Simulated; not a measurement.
# Mn2Sb2S4Br2, r2SCAN +U: a self-consistent calculation at fixed positions

Program: an electronic-structure code (development build), plane waves with its own PAW datasets. The cell is a slab in vacuum. It was generated, and needn't be a real material.

## Input

Lengths are in Å, energies in eV and positions fractional. Keys for the starting density, mixing and convergence are left out.

```yaml
crystal:
  lattice:
    - [3.988382, 0.0, 0.0]
    - [-1.943291, 6.401254, 0.0]
    - [0.0, 0.0, 25.3058198]
  atoms:
    - { symbol: Mn, position: [0.000468, 0.004564, 0.54481926], spin: 4.5 }
    - { symbol: Sb, position: [0.30915, 0.595353, 0.66410889] }
    - { symbol: Sb, position: [0.700546, 0.419644, 0.42666935] }
    - { symbol: S, position: [0.910959, 0.866045, 0.64451085] }
    - { symbol: S, position: [0.081057, 0.154567, 0.44963291] }
    - { symbol: Br, position: [0.353406, 0.738808, 0.52050545] }
    - { symbol: Br, position: [0.636504, 0.276504, 0.57203401] }
    - { symbol: S, position: [0.34718, 0.714889, 0.37342773] }
    - { symbol: S, position: [0.641899, 0.287193, 0.33589111] }
    - { symbol: Mn, position: [0.005309, 0.00041, 0.35570513], spin: -4.5 }
kpoints:
  mp_grid: { grid: [5, 3, 1], shift: [0.0, 0.0, 0.0] }
magnetization:
  spin_polarized: true
scf:
  occupations: { method: fermi_dirac }
hamiltonian:
  pseudopotentials: { kind: paw }
  xc: r2scan
  hubbard:
    projectors: all-electron-ortho-atomic
    sites: [{ species: Mn, l: d, u_eff: 4.71 }]
efield:
  axis: 3
  dipole_correction: true
  amplitude: 0.251
basis:
  ecutwfc: 500
```

## Result

- Free energy: -30018.1301 eV per cell, -3001.8130 eV per atom (its zero depends on the PAW datasets)
- Energy extrapolated to zero smearing: -30018.0787 eV per cell
- Valence electrons: 98
- k-points at the start of the run: 8
- Spin: collinear
- Total spin moment of the cell: about 0.0 μB

Electrons near each atom are the smooth valence density's integral over a sphere (radii in Å: Mn 1.40, Sb 1.40, S 1.32, Br 1.40). The spheres may overlap, only waves up to 11 Å⁻¹ are summed, and the values aren't ionic charges. The spin moments are the program's own, from other spheres that don't overlap.

| Atom | Electrons | Spin moment, μB |
|---|---|---|
| Mn 1 | 13.72 | 4.56 |
| Sb 2 | 12.77 | -0.26 |
| Sb 3 | 12.85 | 0.00 |
| S 4 | 5.14 | -0.01 |
| S 5 | 5.32 | 0.04 |
| Br 6 | 6.13 | 0.01 |
| Br 7 | 6.10 | 0.00 |
| S 8 | 5.10 | 0.44 |
| S 9 | 5.24 | 0.15 |
| Mn 10 | 13.60 | -4.56 |

Long-wave Fourier components of the smooth valence density, as its integral over the cell times exp(-iG·r), in electrons:

| h k l | d, Å | Re | Im |
|---|---|---|---|
| 0 0 1 | 25.306 | -74.0 | -4.12 |
| 0 0 2 | 12.653 | 21.8 | 6.84 |
| 0 0 3 | 8.435 | 18.6 | -5.64 |
| 0 1 0 | 6.401 | 7.42 | 0.31 |
| 0 0 4 | 6.327 | -23.7 | -1.12 |
| 0 1 1 | 6.206 | -19.7 | -5.37 |
| 0 1 -1 | 6.206 | 4.32 | 9.98 |
| 0 1 2 | 5.712 | 20.4 | -3.80 |
| 0 1 -2 | 5.712 | -5.89 | -10.6 |
| 0 1 3 | 5.099 | -8.93 | 21.1 |
| 0 1 -3 | 5.099 | -0.55 | -4.45 |
| 0 0 5 | 5.061 | 4.17 | 11.1 |
| 0 1 4 | 4.500 | -2.24 | -31.0 |
| 0 1 -4 | 4.500 | 5.87 | 26.1 |

This state isn't known to be the ground state.
